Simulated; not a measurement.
# Sn2ZnNa5, r2SCAN: a self-consistent calculation at fixed positions

Program: an electronic-structure code (development build), plane waves with its own PAW datasets. The cell is a crystal's, with a point defect. It was generated, and needn't be a real material.

## Input

Lengths are in Å, energies in eV and positions fractional. Keys for the starting density, mixing and convergence are left out.

```yaml
crystal:
  lattice:
    - [0.013498, 5.471952, 0.006436]
    - [5.049947, -2.72355, -0.039166]
    - [1.378341, -0.007621, -9.192827]
  atoms:
    - { symbol: Sn, position: [0.148263, 0.315607, 0.730348] }
    - { symbol: Sn, position: [0.739479, 0.654805, 0.260996] }
    - { symbol: Zn, position: [0.953477, 0.946757, 0.985405] }
    - { symbol: Na, position: [0.469364, 0.909183, 0.738444] }
    - { symbol: Na, position: [0.495506, 0.017766, 0.27081] }
    - { symbol: Na, position: [0.272205, 0.563262, 0.050761] }
    - { symbol: Na, position: [0.761448, 0.43393, 0.927277] }
    - { symbol: Na, position: [0.13811, 0.423242, 0.394371] }
kpoints:
  mp_grid: { grid: [4, 4, 2], shift: [0.5, 0.5, 0.0] }
magnetization:
  spin_polarized: false
scf:
  occupations: { method: cold, width: 0.0951 }
  lower_state_search: "off"
hamiltonian:
  pseudopotentials: { kind: paw }
  xc: r2scan
basis:
  ecutwfc: 500
```

## Result

- Free energy: -22846.0452 eV per cell, -2855.7556 eV per atom (its zero depends on the PAW datasets)
- Energy extrapolated to zero smearing: -22846.0478 eV per cell
- Valence electrons: 85
- k-points at the start of the run: 16
- Spin: not polarised

Electrons near each atom are the smooth valence density's integral over a sphere (radii in Å: Sn 1.40, Zn 1.40, Na 1.40). The spheres may overlap, only waves up to 11 Å⁻¹ are summed, and the values aren't ionic charges.

| Atom | Electrons |
|---|---|
| Sn 1 | 12.18 |
| Sn 2 | 12.22 |
| Zn 3 | 11.07 |
| Na 4 | 8.23 |
| Na 5 | 8.26 |
| Na 6 | 8.28 |
| Na 7 | 8.27 |
| Na 8 | 8.26 |

Long-wave Fourier components of the smooth valence density, as its integral over the cell times exp(-iG·r), in electrons:

| h k l | d, Å | Re | Im |
|---|---|---|---|
| 0 0 1 | 9.183 | 16.2 | -3.15 |
| 0 1 0 | 4.995 | -8.12 | 2.08 |
| 1 0 0 | 4.810 | 5.05 | -2.30 |
| 1 -1 0 | 4.789 | 3.48 | 13.5 |
| 0 1 1 | 4.706 | 15.4 | 11.5 |
| 0 0 2 | 4.591 | -13.8 | 10.4 |
| 1 0 1 | 4.394 | 16.8 | 13.1 |
| 1 -1 -1 | 4.386 | 15.0 | -3.51 |
| 1 0 -1 | 4.139 | -4.63 | 1.93 |
| 0 1 -1 | 4.127 | -11.5 | 1.67 |
| 1 -1 1 | 4.119 | -1.96 | -8.34 |
| 0 1 2 | 3.677 | -1.82 | -4.38 |
| 1 -1 -2 | 3.449 | 0.65 | 0.46 |
| 1 0 2 | 3.449 | 10.0 | 4.33 |

This state isn't known to be the ground state.
